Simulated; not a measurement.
# F2I2, a composed functional: a self-consistent calculation at fixed positions

Program: an electronic-structure code (development build), plane waves with its own PAW datasets. The cell is a known structure type with other elements put in, at an estimated volume. It was generated, and needn't be a real material.

## Input

Lengths are in Å, energies in eV and positions fractional. Keys for the starting density, mixing and convergence are left out.

```yaml
crystal:
  lattice:
    - [4.434282, 0.0, 0.0]
    - [2.217141, -5.955941, 0.0]
    - [0.0, 0.0, -4.583648]
  atoms:
    - { symbol: F, position: [0.398, 0.204, 0.75] }
    - { symbol: F, position: [0.602, 0.796, 0.25] }
    - { symbol: I, position: [0.145, 0.71, 0.75] }
    - { symbol: I, position: [0.855, 0.29, 0.25] }
kpoints:
  mp_grid: { grid: [4, 3, 4], shift: [0.0, 0.0, 0.5] }
magnetization:
  spin_polarized: false
scf:
  occupations: { method: fermi_dirac, width: 0.0308 }
  lower_state_search: "off"
hamiltonian:
  pseudopotentials: { kind: paw }
  xc: { exchange: { rpbe: 0.13, pbe: 0.87 }, correlation: lyp }
basis:
  ecutwfc: 420
```

## Result

- Free energy: -16632.9764 eV per cell, -4158.2441 eV per atom (its zero depends on the PAW datasets)
- Energy extrapolated to zero smearing: -16632.9573 eV per cell
- Valence electrons: 48
- k-points at the start of the run: 14
- Spin: not polarised

Electrons near each atom are the smooth valence density's integral over a sphere (radii in Å: F 0.96, I 1.40). The spheres may overlap, only waves up to 11 Å⁻¹ are summed, and the values aren't ionic charges.

| Atom | Electrons |
|---|---|
| F 1 | 6.47 |
| F 2 | 6.47 |
| I 3 | 14.67 |
| I 4 | 14.67 |

Long-wave Fourier components of the smooth valence density, as its integral over the cell times exp(-iG·r), in electrons:

| h k l | d, Å | Re | Im |
|---|---|---|---|
| 0 1 0 | 5.956 | -3.31 | 0.00 |
| 1 0 0 | 4.156 | 5.19 | 0.00 |
| 1 1 0 | 4.156 | 5.19 | 0.00 |
| 0 1 1 | 3.632 | -10.8 | 0.00 |
| 0 1 -1 | 3.632 | 10.8 | 0.00 |
| 1 0 1 | 3.079 | 22.7 | 0.00 |
| 1 0 -1 | 3.079 | -22.7 | 0.00 |
| 1 1 1 | 3.079 | -22.7 | 0.00 |
| 1 1 -1 | 3.079 | 22.7 | 0.00 |
| 0 2 0 | 2.978 | -26.5 | 0.00 |
| 1 2 0 | 2.958 | -14.4 | 0.00 |
| 1 -1 0 | 2.958 | -14.4 | 0.00 |
| 0 2 1 | 2.497 | 13.4 | 0.00 |
| 0 2 -1 | 2.497 | -13.4 | 0.00 |

This state isn't known to be the ground state.
